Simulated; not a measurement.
# B2Zn2Na4Au4Lu2, a composed functional: a self-consistent calculation at fixed positions

Program: an electronic-structure code (development build), plane waves with its own PAW datasets. The cell is a stack of two films. It was generated, and needn't be a real material.

## Input

Lengths are in Å, energies in eV and positions fractional. Keys for the starting density, mixing and convergence are left out.

```yaml
crystal:
  lattice:
    - [8.483526, -0.044154, -0.091643]
    - [0.028223, -5.308121, -0.011191]
    - [-0.080138, 0.01531, 7.431207]
  atoms:
    - { symbol: B, position: [0.743879, 0.31136, 0.293948] }
    - { symbol: B, position: [0.239106, 0.81646, 0.325436] }
    - { symbol: Zn, position: [0.245577, 0.55479, 0.062324] }
    - { symbol: Zn, position: [0.240179, 0.072342, 0.077379] }
    - { symbol: Na, position: [0.412868, 0.31353, 0.411339] }
    - { symbol: Na, position: [0.568618, 0.805805, 0.204613] }
    - { symbol: Na, position: [0.916496, 0.814125, 0.210245] }
    - { symbol: Na, position: [0.07669, 0.322843, 0.41299] }
    - { symbol: Au, position: [0.673956, 0.487124, 0.632804] }
    - { symbol: Au, position: [0.671839, 0.995683, 0.647676] }
    - { symbol: Au, position: [0.303925, 0.751223, 0.823961] }
    - { symbol: Au, position: [0.047436, 0.258302, 0.833547] }
    - { symbol: Lu, position: [0.95114, 0.754174, 0.822137] }
    - { symbol: Lu, position: [0.397471, 0.247556, 0.83126] }
kpoints:
  mp_grid: { grid: [2, 4, 3], shift: [0.5, 0.5, 0.0] }
magnetization:
  spin_polarized: false
scf:
  occupations: { method: fermi_dirac }
  lower_state_search: "off"
hamiltonian:
  pseudopotentials: { kind: paw }
  xc: { exchange: { rpw86: 0.68, slater: 0.32 }, correlation: lda }
basis:
  ecutwfc: 420
```

## Result

- Free energy: -95186.8833 eV per cell, -6799.0631 eV per atom (its zero depends on the PAW datasets)
- Energy extrapolated to zero smearing: -95186.7486 eV per cell
- Valence electrons: 192
- k-points at the start of the run: 12
- Spin: not polarised

Electrons near each atom are the smooth valence density's integral over a sphere (radii in Å: B 1.15, Zn 1.40, Na 1.40, Au 1.40, Lu 1.40). The spheres may overlap, only waves up to 11 Å⁻¹ are summed, and the values aren't ionic charges.

| Atom | Electrons |
|---|---|
| B 1 | 2.09 |
| B 2 | 2.28 |
| Zn 3 | 11.91 |
| Zn 4 | 11.58 |
| Na 5 | 8.33 |
| Na 6 | 8.25 |
| Na 7 | 8.32 |
| Na 8 | 8.26 |
| Au 9 | 17.85 |
| Au 10 | 17.85 |
| Au 11 | 18.17 |
| Au 12 | 17.94 |
| Lu 13 | 22.84 |
| Lu 14 | 23.02 |

Long-wave Fourier components of the smooth valence density, as its integral over the cell times exp(-iG·r), in electrons:

| h k l | d, Å | Re | Im |
|---|---|---|---|
| 1 0 0 | 8.482 | -0.89 | -20.8 |
| 0 0 1 | 7.430 | 24.2 | 59.2 |
| 1 0 -1 | 5.649 | 20.8 | -41.7 |
| 1 0 1 | 5.530 | 11.1 | -41.3 |
| 0 1 0 | 5.308 | -0.90 | -1.69 |
| 1 1 0 | 4.521 | -18.8 | 20.7 |
| 1 -1 0 | 4.478 | 17.6 | -11.7 |
| 0 1 -1 | 4.327 | 1.87 | 14.4 |
| 0 1 1 | 4.311 | 11.9 | 11.2 |
| 2 0 0 | 4.241 | -1.52 | 6.65 |
| 1 1 -1 | 3.888 | 10.5 | 7.48 |
| 1 -1 -1 | 3.849 | -13.1 | -4.35 |
| 1 1 1 | 3.837 | -16.5 | 5.68 |
| 1 -1 1 | 3.822 | 18.8 | -7.25 |

This state isn't known to be the ground state.
